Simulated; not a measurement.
# Cd2H4O4, a composed functional: a self-consistent calculation at fixed positions

Program: an electronic-structure code (development build), plane waves with its own PAW datasets. The cell is strained, with displaced atoms. It was generated, and needn't be a real material.

## Input

Lengths are in Å, energies in eV and positions fractional. Keys for the starting density, mixing and convergence are left out.

```yaml
crystal:
  lattice:
    - [-0.111078, -0.012248, 3.484958]
    - [5.717758, 0.038722, -0.033158]
    - [2.838285, 5.040953, 1.708428]
  atoms:
    - { symbol: Cd, position: [0.845098, 0.856414, 0.306052] }
    - { symbol: Cd, position: [0.155055, 0.153131, 0.697174] }
    - { symbol: H, position: [0.143857, 0.689587, 0.668208] }
    - { symbol: H, position: [0.844604, 0.342116, 0.318619] }
    - { symbol: H, position: [0.854091, 0.523312, 0.971663] }
    - { symbol: O, position: [0.488202, 0.138246, 0.991594] }
    - { symbol: O, position: [0.23478, 0.604889, 0.548536] }
    - { symbol: O, position: [0.775888, 0.14924, 0.452214] }
    - { symbol: H, position: [0.232875, 0.672944, 0.990622] }
    - { symbol: O, position: [0.953939, 0.673662, 0.002975] }
kpoints:
  mp_grid: { grid: [6, 4, 4], shift: [0.5, 0.5, 0.0] }
magnetization:
  spin_polarized: false
scf:
  occupations: { method: fermi_dirac }
  lower_state_search: "off"
hamiltonian:
  pseudopotentials: { kind: paw }
  xc:
    exchange: { pbe: { weight: 1.0, kappa: 1.036, mu: 0.1503 } }
    correlation: pbesol
basis:
  ecutwfc: 420
```

## Result

- Free energy: -18732.9082 eV per cell, -1873.2908 eV per atom (its zero depends on the PAW datasets)
- Energy extrapolated to zero smearing: -18732.9067 eV per cell
- Valence electrons: 68
- k-points at the start of the run: 48
- Spin: not polarised

Electrons near each atom are the smooth valence density's integral over a sphere (radii in Å: Cd 1.40, H 0.66, O 0.95). The spheres may overlap, only waves up to 11 Å⁻¹ are summed, and the values aren't ionic charges.

| Atom | Electrons |
|---|---|
| Cd 1 | 18.73 |
| Cd 2 | 18.72 |
| H 3 | 0.91 |
| H 4 | 1.04 |
| H 5 | 0.88 |
| O 6 | 5.47 |
| O 7 | 5.75 |
| O 8 | 5.81 |
| H 9 | 1.07 |
| O 10 | 5.97 |

Long-wave Fourier components of the smooth valence density, as its integral over the cell times exp(-iG·r), in electrons:

| h k l | d, Å | Re | Im |
|---|---|---|---|
| 0 0 1 | 5.027 | -10.1 | 0.47 |
| 0 1 1 | 4.996 | 17.1 | -0.68 |
| 0 1 0 | 4.939 | 18.5 | -0.44 |
| 1 0 0 | 3.299 | 18.1 | 0.86 |
| 1 0 1 | 3.285 | 19.1 | 0.39 |
| 1 -1 0 | 3.026 | 15.5 | -1.22 |
| 1 1 1 | 2.926 | 12.6 | -0.74 |
| 0 1 2 | 2.908 | -21.1 | 5.27 |
| 0 1 -1 | 2.874 | -21.5 | 3.94 |
| 0 2 1 | 2.857 | 24.4 | -1.33 |
| 1 -1 -1 | 2.607 | -7.30 | -13.2 |
| 1 -1 1 | 2.578 | -4.87 | -13.1 |
| 1 1 2 | 2.530 | -7.79 | 10.8 |
| 1 1 0 | 2.528 | -7.27 | 11.0 |

This state isn't known to be the ground state.
